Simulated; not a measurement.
# Li8Y8O16, r2SCAN: a self-consistent calculation at fixed positions

Program: an electronic-structure code (development build), plane waves with its own PAW datasets. The cell is a slab in vacuum. It was generated, and needn't be a real material.

## Input

Lengths are in Å, energies in eV and positions fractional. Keys for the starting density, mixing and convergence are left out.

```yaml
crystal:
  lattice:
    - [6.212677, 0.0, 0.0]
    - [-0.219543, -6.412756, 0.0]
    - [0.0, 0.0, 27.10005358]
  atoms:
    - { symbol: Li, position: [0.963645, 0.641976, 0.37483618] }
    - { symbol: Li, position: [0.427688, 0.642566, 0.57663414] }
    - { symbol: Li, position: [0.673884, 0.15721, 0.48111344] }
    - { symbol: Li, position: [0.161228, 0.146704, 0.67405858] }
    - { symbol: Li, position: [0.454881, 0.404093, 0.36305013] }
    - { symbol: Li, position: [0.926991, 0.391649, 0.57208254] }
    - { symbol: Li, position: [0.188088, 0.889514, 0.46991068] }
    - { symbol: Li, position: [0.674743, 0.902062, 0.67185341] }
    - { symbol: "Y", position: [0.947293, 0.144664, 0.37201626] }
    - { symbol: "Y", position: [0.433562, 0.151889, 0.57309875] }
    - { symbol: "Y", position: [0.683819, 0.621878, 0.47325444] }
    - { symbol: "Y", position: [0.156602, 0.624809, 0.67178697] }
    - { symbol: "Y", position: [0.432183, 0.891825, 0.37241071] }
    - { symbol: "Y", position: [0.974753, 0.854407, 0.58172497] }
    - { symbol: "Y", position: [0.183102, 0.402753, 0.46757123] }
    - { symbol: "Y", position: [0.683694, 0.421853, 0.68634748] }
    - { symbol: O, position: [0.293099, 0.168146, 0.41584047] }
    - { symbol: O, position: [0.796453, 0.192867, 0.61864834] }
    - { symbol: O, position: [0.304973, 0.667783, 0.43098916] }
    - { symbol: O, position: [0.84339, 0.686261, 0.63499369] }
    - { symbol: O, position: [0.115644, 0.890499, 0.32944954] }
    - { symbol: O, position: [0.558326, 0.855642, 0.53000819] }
    - { symbol: O, position: [0.073024, 0.30812, 0.31365252] }
    - { symbol: O, position: [0.507309, 0.362395, 0.51626457] }
    - { symbol: O, position: [0.609655, 0.134132, 0.32036242] }
    - { symbol: O, position: [0.068374, 0.142527, 0.52801285] }
    - { symbol: O, position: [0.521131, 0.601184, 0.32355022] }
    - { symbol: O, position: [0.000728, 0.646941, 0.52951373] }
    - { symbol: O, position: [0.770407, 0.896506, 0.42170552] }
    - { symbol: O, position: [0.27826, 0.926926, 0.62706755] }
    - { symbol: O, position: [0.880449, 0.422213, 0.41535789] }
    - { symbol: O, position: [0.332112, 0.380417, 0.63393971] }
kpoints:
  mp_grid: { grid: [3, 3, 1], shift: [0.0, 0.5, 0.0] }
magnetization:
  spin_polarized: false
scf:
  occupations: { method: fermi_dirac, width: 0.1366 }
  lower_state_search: "off"
hamiltonian:
  pseudopotentials: { kind: paw }
  xc: r2scan
efield:
  axis: 3
  dipole_correction: true
basis:
  ecutwfc: 500
```

## Result

- Free energy: -41644.6750 eV per cell, -1301.3961 eV per atom (its zero depends on the PAW datasets)
- Energy extrapolated to zero smearing: -41644.0986 eV per cell
- Valence electrons: 208
- k-points at the start of the run: 5
- Spin: not polarised

Electrons near each atom are the smooth valence density's integral over a sphere (radii in Å: Li 1.40, Y 1.40, O 0.95). The spheres may overlap, only waves up to 11 Å⁻¹ are summed, and the values aren't ionic charges.

| Atom | Electrons |
|---|---|
| Li 1 | 3.01 |
| Li 2 | 2.75 |
| Li 3 | 2.79 |
| Li 4 | 2.77 |
| Li 5 | 3.46 |
| Li 6 | 3.10 |
| Li 7 | 2.85 |
| Li 8 | 2.66 |
| Y 9 | 9.13 |
| Y 10 | 8.98 |
| Y 11 | 8.85 |
| Y 12 | 8.94 |
| Y 13 | 8.90 |
| Y 14 | 9.46 |
| Y 15 | 9.06 |
| Y 16 | 8.70 |
| O 17 | 5.69 |
| O 18 | 5.59 |
| O 19 | 5.74 |
| O 20 | 5.80 |
| O 21 | 5.48 |
| O 22 | 5.64 |
| O 23 | 5.37 |
| O 24 | 5.76 |
| O 25 | 5.38 |
| O 26 | 5.62 |
| O 27 | 5.40 |
| O 28 | 5.75 |
| O 29 | 5.65 |
| O 30 | 5.70 |
| O 31 | 5.72 |
| O 32 | 5.67 |

Long-wave Fourier components of the smooth valence density, as its integral over the cell times exp(-iG·r), in electrons:

| h k l | d, Å | Re | Im |
|---|---|---|---|
| 0 0 1 | 27.100 | -154 | 0.82 |
| 0 0 2 | 13.550 | 42.0 | 0.27 |
| 0 0 3 | 9.033 | 36.2 | -1.23 |
| 0 0 4 | 6.775 | -38.0 | 0.54 |
| 0 1 0 | 6.413 | -3.16 | -1.64 |
| 0 1 1 | 6.240 | -3.82 | -11.1 |
| 0 1 -1 | 6.240 | 5.52 | 10.6 |
| 1 0 0 | 6.209 | 4.13 | -6.14 |
| 1 0 1 | 6.052 | -5.78 | 7.54 |
| 1 0 -1 | 6.052 | -0.13 | 2.79 |
| 0 1 2 | 5.796 | 4.49 | 9.36 |
| 0 1 -2 | 5.796 | -3.02 | -3.31 |
| 1 0 2 | 5.645 | 1.78 | -4.91 |
| 1 0 -2 | 5.645 | -2.00 | 0.67 |

This state isn't known to be the ground state.
